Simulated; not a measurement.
# K2Br6Ni2, a composed functional: a self-consistent calculation at fixed positions

Program: an electronic-structure code (development build), plane waves with its own PAW datasets. The cell is a known structure type with other elements put in, at an estimated volume. It was generated, and needn't be a real material.

## Input

Lengths are in Å, energies in eV and positions fractional. Keys for the starting density, mixing and convergence are left out.

```yaml
crystal:
  lattice:
    - [7.086296, 0.0, 0.0]
    - [-3.543148, 6.136916, 0.0]
    - [0.0, 0.0, 6.017493]
  atoms:
    - { symbol: K, position: [0.3333, 0.6667, 0.75] }
    - { symbol: K, position: [0.6666, 0.3333, 0.25] }
    - { symbol: Br, position: [0.1566, 0.8434, 0.25] }
    - { symbol: Br, position: [0.3132, 0.1566, 0.75] }
    - { symbol: Br, position: [0.1566, 0.3132, 0.25] }
    - { symbol: Br, position: [0.8434, 0.1566, 0.75] }
    - { symbol: Br, position: [0.6868, 0.8434, 0.25] }
    - { symbol: Br, position: [0.8434, 0.6868, 0.75] }
    - { symbol: Ni, position: [0.0, 0.0, 0.0] }
    - { symbol: Ni, position: [0.0, 0.0, 0.5] }
kpoints:
  mp_grid: { grid: [2, 2, 2], shift: [0, 0, 0] }
magnetization:
  spin_polarized: false
scf:
  occupations: { method: fermi_dirac, width: 0.0108 }
hamiltonian:
  pseudopotentials: { kind: paw }
  xc:
    exchange: pbe
    correlation: pbe
    exx: [{ coeff: 0.248, omega: 0.492 }, { coeff: 0.102 }]
basis:
  ecutwfc: 420
```

## Result

The hybrid ran on the mesh above. Its free energy and density were then corrected to a 3×3×3 mesh, by adding the change that a PBE run showed between the two meshes.

- Free energy: -31470.5473 eV per cell, -3147.0547 eV per atom (its zero depends on the PAW datasets)
- Valence electrons: 96
- k-points at the start of the run: 6
- Spin: not polarised

Electrons near each atom are the smooth valence density's integral over a sphere (radii in Å: K 1.40, Br 1.40, Ni 1.38). The spheres may overlap, only waves up to 11 Å⁻¹ are summed, and the values aren't ionic charges.

| Atom | Electrons |
|---|---|
| K 1 | 7.80 |
| K 2 | 7.80 |
| Br 3 | 6.17 |
| Br 4 | 6.17 |
| Br 5 | 6.17 |
| Br 6 | 6.17 |
| Br 7 | 6.17 |
| Br 8 | 6.17 |
| Ni 9 | 17.69 |
| Ni 10 | 17.69 |

Long-wave Fourier components of the smooth valence density, as its integral over the cell times exp(-iG·r), in electrons:

| h k l | d, Å | Re | Im |
|---|---|---|---|
| 0 1 0 | 6.137 | 34.0 | 0.00 |
| 1 0 0 | 6.137 | 34.0 | 0.00 |
| 1 -1 0 | 6.137 | 34.0 | 0.00 |
| 0 1 1 | 4.297 | -4.33 | 0.00 |
| 0 1 -1 | 4.297 | 4.33 | 0.00 |
| 1 0 1 | 4.297 | 4.37 | 0.00 |
| 1 0 -1 | 4.297 | -4.37 | 0.00 |
| 1 -1 1 | 4.297 | -4.37 | 0.00 |
| 1 -1 -1 | 4.297 | 4.37 | 0.00 |
| 1 1 0 | 3.543 | 33.1 | 0.00 |
| 1 -2 0 | 3.543 | 33.1 | 0.00 |
| 2 -1 0 | 3.543 | 33.1 | 0.01 |
| 0 2 0 | 3.068 | 13.5 | 0.00 |
| 2 0 0 | 3.068 | 13.5 | 0.00 |

This state isn't known to be the ground state.
